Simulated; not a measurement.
# SrF5Cr, PBE0: a self-consistent calculation at fixed positions

Program: an electronic-structure code (development build), plane waves with its own PAW datasets. The cell is a crystal's, with a point defect. It was generated, and needn't be a real material.

## Input

Lengths are in Å, energies in eV and positions fractional. Keys for the starting density, mixing and convergence are left out.

```yaml
crystal:
  lattice:
    - [3.695451, 2.107329, 2.41311]
    - [-3.619301, 2.076136, 2.322772]
    - [0.011062, -4.068285, 2.264617]
  atoms:
    - { symbol: Sr, position: [0.492005, 0.487073, 0.536927] }
    - { symbol: F, position: [0.253903, 0.890551, 0.286706] }
    - { symbol: F, position: [0.272925, 0.249414, 0.859769] }
    - { symbol: F, position: [0.751231, 0.09797, 0.781842] }
    - { symbol: F, position: [0.094362, 0.722823, 0.731428] }
    - { symbol: F, position: [0.715701, 0.783611, 0.112728] }
    - { symbol: Cr, position: [0.016525, 0.980613, 0.009932] }
kpoints:
  mp_grid: { grid: [2, 2, 2], shift: [0, 0, 0] }
magnetization:
  spin_polarized: false
scf:
  occupations: { method: fermi_dirac }
hamiltonian:
  pseudopotentials: { kind: paw }
  xc: pbe0
basis:
  ecutwfc: 420
```

## Result

The hybrid ran on the mesh above. Its free energy and density were then corrected to a 4×4×4 mesh, by adding the change that a PBE run showed between the two meshes.

- Free energy: -10969.0129 eV per cell, -1567.0018 eV per atom (its zero depends on the PAW datasets)
- Valence electrons: 59
- k-points at the start of the run: 8
- Spin: not polarised

Electrons near each atom are the smooth valence density's integral over a sphere (radii in Å: Sr 1.40, F 0.96, Cr 1.40). The spheres may overlap, only waves up to 11 Å⁻¹ are summed, and the values aren't ionic charges.

| Atom | Electrons |
|---|---|
| Sr 1 | 7.91 |
| F 2 | 6.79 |
| F 3 | 6.78 |
| F 4 | 6.80 |
| F 5 | 6.80 |
| F 6 | 6.79 |
| Cr 7 | 15.28 |

Long-wave Fourier components of the smooth valence density, as its integral over the cell times exp(-iG·r), in electrons:

| h k l | d, Å | Re | Im |
|---|---|---|---|
| 1 0 0 | 4.777 | 7.40 | -5.30 |
| 0 1 0 | 4.658 | 15.1 | 7.46 |
| 0 0 1 | 4.548 | 12.8 | 8.17 |
| 1 -1 0 | 3.656 | 15.6 | -4.89 |
| 1 0 -1 | 3.592 | 13.4 | -0.64 |
| 0 1 -1 | 3.567 | 6.42 | 3.44 |
| 1 1 0 | 3.086 | 11.8 | 6.88 |
| 1 0 1 | 3.060 | 11.9 | 5.97 |
| 0 1 1 | 3.011 | 23.7 | -3.11 |
| 1 -1 1 | 2.864 | 9.71 | -0.36 |
| 1 1 -1 | 2.853 | 10.8 | -0.57 |
| 1 -1 -1 | 2.836 | 14.6 | 3.58 |
| 2 0 0 | 2.389 | -5.64 | -6.00 |
| 1 1 1 | 2.332 | -14.5 | 2.76 |

A later search on this cell and these settings reached a state 21 meV per atom lower, so the state above isn't the ground state.
